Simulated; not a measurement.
# Ni2Si2O8, a composed functional: a self-consistent calculation at fixed positions

Program: an electronic-structure code (development build), plane waves with its own PAW datasets. The cell is a known structure type with other elements put in, at an estimated volume. It was generated, and needn't be a real material.

## Input

Lengths are in Å, energies in eV and positions fractional. Keys for the starting density, mixing and convergence are left out.

```yaml
crystal:
  lattice:
    - [-3.16671353, 3.16671353, 2.8212536]
    - [3.16671353, -3.16671353, 2.8212536]
    - [3.16671353, 3.16671353, -2.8212536]
  atoms:
    - { symbol: Ni, position: [0.0, 0.0, 0.0] }
    - { symbol: Ni, position: [0.75, 0.25, 0.5] }
    - { symbol: Si, position: [0.5, 0.5, 0.0] }
    - { symbol: Si, position: [0.25, 0.75, 0.5] }
    - { symbol: O, position: [0.54, 0.34, 0.2] }
    - { symbol: O, position: [0.09, 0.39, 0.3] }
    - { symbol: O, position: [0.14, 0.34, 0.8] }
    - { symbol: O, position: [0.09, 0.79, 0.7] }
    - { symbol: O, position: [0.21, 0.91, 0.3] }
    - { symbol: O, position: [0.66, 0.46, 0.8] }
    - { symbol: O, position: [0.61, 0.91, 0.7] }
    - { symbol: O, position: [0.66, 0.86, 0.2] }
kpoints:
  mp_grid: { grid: [4, 4, 4], shift: [0.5, 0.5, 0.5] }
magnetization:
  spin_polarized: false
scf:
  occupations: { method: fermi_dirac }
  lower_state_search: "off"
hamiltonian:
  pseudopotentials: { kind: paw }
  xc:
    exchange: { pbe: { weight: 1.0, kappa: 0.501, mu: 0.1849 } }
    correlation: { pbe: { weight: 1.0, beta: 0.0327 } }
basis:
  ecutwfc: 420
```

## Result

- Free energy: -17444.1666 eV per cell, -1453.6806 eV per atom (its zero depends on the PAW datasets)
- Energy extrapolated to zero smearing: -17443.9104 eV per cell
- Valence electrons: 92
- k-points at the start of the run: 11
- Spin: not polarised

Electrons near each atom are the smooth valence density's integral over a sphere (radii in Å: Ni 1.38, Si 1.40, O 0.95). The spheres may overlap, only waves up to 11 Å⁻¹ are summed, and the values aren't ionic charges.

| Atom | Electrons |
|---|---|
| Ni 1 | 17.76 |
| Ni 2 | 17.76 |
| Si 3 | 8.65 |
| Si 4 | 8.65 |
| O 5 | 5.78 |
| O 6 | 5.78 |
| O 7 | 5.78 |
| O 8 | 5.78 |
| O 9 | 5.78 |
| O 10 | 5.78 |
| O 11 | 5.78 |
| O 12 | 5.78 |

Long-wave Fourier components of the smooth valence density, as its integral over the cell times exp(-iG·r), in electrons:

| h k l | d, Å | Re | Im |
|---|---|---|---|
| 0 1 0 | 4.213 | 12.0 | -12.0 |
| 0 1 -1 | 4.213 | 12.0 | 12.0 |
| 1 0 0 | 4.213 | 12.0 | 12.0 |
| 1 0 -1 | 4.213 | 12.0 | -12.0 |
| 1 -1 1 | 3.167 | 32.9 | 0.00 |
| 1 -1 -1 | 3.167 | 32.9 | 0.00 |
| 0 1 1 | 2.531 | 6.34 | 6.34 |
| 0 1 -2 | 2.531 | 6.34 | -6.34 |
| 1 0 1 | 2.531 | 6.34 | -6.34 |
| 1 0 -2 | 2.531 | 6.34 | 6.34 |
| 1 -2 0 | 2.531 | 6.34 | -6.34 |
| 1 -2 1 | 2.531 | 6.34 | 6.34 |
| 2 -1 0 | 2.531 | 6.34 | -6.34 |
| 2 -1 -1 | 2.531 | 6.34 | 6.34 |

This state isn't known to be the ground state.
